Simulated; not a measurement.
# Mo4Te8, PBE: a self-consistent calculation at fixed positions

Program: an electronic-structure code (development build), plane waves with its own PAW datasets. The cell is a slab in vacuum. It was generated, and needn't be a real material.

## Input

Lengths are in Å, energies in eV and positions fractional. Keys for the starting density, mixing and convergence are left out.

```yaml
crystal:
  lattice:
    - [6.378905, 0.0, 0.0]
    - [-0.030116, 14.340443, 0.0]
    - [0.0, 0.0, 11.346429]
  atoms:
    - { symbol: Mo, position: [0.552532, 0.012209, 0.250376] }
    - { symbol: Mo, position: [0.476762, 0.519784, 0.067778] }
    - { symbol: Mo, position: [0.90807, 0.010449, 0.065231] }
    - { symbol: Mo, position: [0.115936, 0.501679, 0.239889] }
    - { symbol: Te, position: [0.329116, 0.907696, 0.078226] }
    - { symbol: Te, position: [0.697931, 0.40114, 0.254061] }
    - { symbol: Te, position: [0.350946, 0.654192, 0.22241] }
    - { symbol: Te, position: [0.624601, 0.161777, 0.0922] }
    - { symbol: Te, position: [0.84984, 0.61376, 0.06987] }
    - { symbol: Te, position: [0.166243, 0.108567, 0.248301] }
    - { symbol: Te, position: [0.808462, 0.860318, 0.240959] }
    - { symbol: Te, position: [0.225488, 0.367675, 0.085092] }
kpoints:
  mp_grid: { grid: [3, 2, 1], shift: [0.5, 0.0, 0.0] }
magnetization:
  spin_polarized: false
scf:
  occupations: { method: fermi_dirac }
  lower_state_search: "off"
hamiltonian:
  pseudopotentials: { kind: paw }
  xc: pbe
basis:
  ecutwfc: 420
```

## Result

- Free energy: -75652.6430 eV per cell, -6304.3869 eV per atom (its zero depends on the PAW datasets)
- Energy extrapolated to zero smearing: -75652.3323 eV per cell
- Valence electrons: 184
- k-points at the start of the run: 4
- Spin: not polarised

Electrons near each atom are the smooth valence density's integral over a sphere (radii in Å: Mo 1.40, Te 1.40). The spheres may overlap, only waves up to 11 Å⁻¹ are summed, and the values aren't ionic charges.

| Atom | Electrons |
|---|---|
| Mo 1 | 12.32 |
| Mo 2 | 12.36 |
| Mo 3 | 12.18 |
| Mo 4 | 12.32 |
| Te 5 | 13.96 |
| Te 6 | 13.94 |
| Te 7 | 14.08 |
| Te 8 | 13.99 |
| Te 9 | 14.01 |
| Te 10 | 13.98 |
| Te 11 | 14.00 |
| Te 12 | 14.08 |

Long-wave Fourier components of the smooth valence density, as its integral over the cell times exp(-iG·r), in electrons:

| h k l | d, Å | Re | Im |
|---|---|---|---|
| 0 1 0 | 14.340 | -0.47 | -0.18 |
| 0 0 1 | 11.346 | 81.8 | -128 |
| 0 1 1 | 8.898 | -2.07 | -1.20 |
| 0 1 -1 | 8.898 | -2.85 | 0.34 |
| 0 2 0 | 7.170 | 48.6 | -6.11 |
| 1 0 0 | 6.379 | -11.2 | -1.26 |
| 0 2 1 | 6.061 | 18.2 | -38.0 |
| 0 2 -1 | 6.061 | 24.3 | 26.5 |
| 1 -1 0 | 5.833 | 2.19 | 7.36 |
| 1 1 0 | 5.824 | -2.01 | 12.4 |
| 0 0 2 | 5.673 | -32.8 | -70.6 |
| 1 0 1 | 5.560 | -8.17 | 5.60 |
| 1 0 -1 | 5.560 | -4.98 | -9.54 |
| 0 1 2 | 5.275 | -2.96 | -0.37 |

This state isn't known to be the ground state.
